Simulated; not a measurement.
# CaF6Ti, revPBE0: a self-consistent calculation at fixed positions

Program: an electronic-structure code (development build), plane waves with its own PAW datasets. The cell is strained, with displaced atoms. It was generated, and needn't be a real material.

## Input

Lengths are in Å, energies in eV and positions fractional. Keys for the starting density, mixing and convergence are left out.

```yaml
crystal:
  lattice:
    - [2.94777, 1.700306, 4.813635]
    - [-2.950974, 1.703304, 4.814536]
    - [-2.946775, -5.109097, 0.002279]
  atoms:
    - { symbol: Ca, position: [0.00778, 0.493348, 0.505488] }
    - { symbol: F, position: [0.465995, 0.723214, 0.231124] }
    - { symbol: F, position: [0.950017, 0.231558, 0.715054] }
    - { symbol: F, position: [0.958527, 0.231245, 0.235358] }
    - { symbol: F, position: [0.534202, 0.279314, 0.766112] }
    - { symbol: F, position: [0.041628, 0.767344, 0.767829] }
    - { symbol: F, position: [0.035766, 0.77061, 0.274987] }
    - { symbol: Ti, position: [0.010209, 0.995935, 0.006127] }
kpoints:
  mp_grid: { grid: [3, 2, 2], shift: [0, 0, 0] }
magnetization:
  spin_polarized: false
scf:
  occupations: { method: fermi_dirac }
hamiltonian:
  pseudopotentials: { kind: paw }
  xc: revpbe0
basis:
  ecutwfc: 420
```

## Result

The hybrid ran on the mesh above. Its free energy and density were then corrected to a 4×4×4 mesh, by adding the change that a revPBE run showed between the two meshes.

- Free energy: -9190.0502 eV per cell, -1148.7563 eV per atom (its zero depends on the PAW datasets)
- Valence electrons: 64
- k-points at the start of the run: 8
- Spin: not polarised

Electrons near each atom are the smooth valence density's integral over a sphere (radii in Å: Ca 1.40, F 0.96, Ti 1.40). The spheres may overlap, only waves up to 11 Å⁻¹ are summed, and the values aren't ionic charges.

| Atom | Electrons |
|---|---|
| Ca 1 | 8.54 |
| F 2 | 6.75 |
| F 3 | 6.75 |
| F 4 | 6.75 |
| F 5 | 6.75 |
| F 6 | 6.75 |
| F 7 | 6.75 |
| Ti 8 | 11.31 |

Long-wave Fourier components of the smooth valence density, as its integral over the cell times exp(-iG·r), in electrons:

| h k l | d, Å | Re | Im |
|---|---|---|---|
| 0 0 1 | 4.819 | 1.89 | -0.13 |
| 0 1 0 | 4.818 | 2.36 | -0.09 |
| 1 1 0 | 4.815 | 16.4 | -0.10 |
| 1 0 -1 | 4.814 | 1.92 | -0.11 |
| 1 0 0 | 4.172 | 27.3 | -0.33 |
| 0 1 1 | 4.171 | 27.1 | 0.32 |
| 1 1 -1 | 4.170 | 27.2 | 0.07 |
| 0 1 -1 | 2.952 | 1.40 | 1.64 |
| 1 1 1 | 2.950 | 2.21 | -0.07 |
| 1 -1 -1 | 2.949 | 1.38 | -0.50 |
| 1 2 0 | 2.949 | 2.46 | -0.43 |
| 1 0 -2 | 2.949 | 1.45 | -0.01 |
| 2 1 -1 | 2.947 | 2.46 | -0.76 |
| 1 0 1 | 2.517 | -2.81 | -0.62 |

This state isn't known to be the ground state.
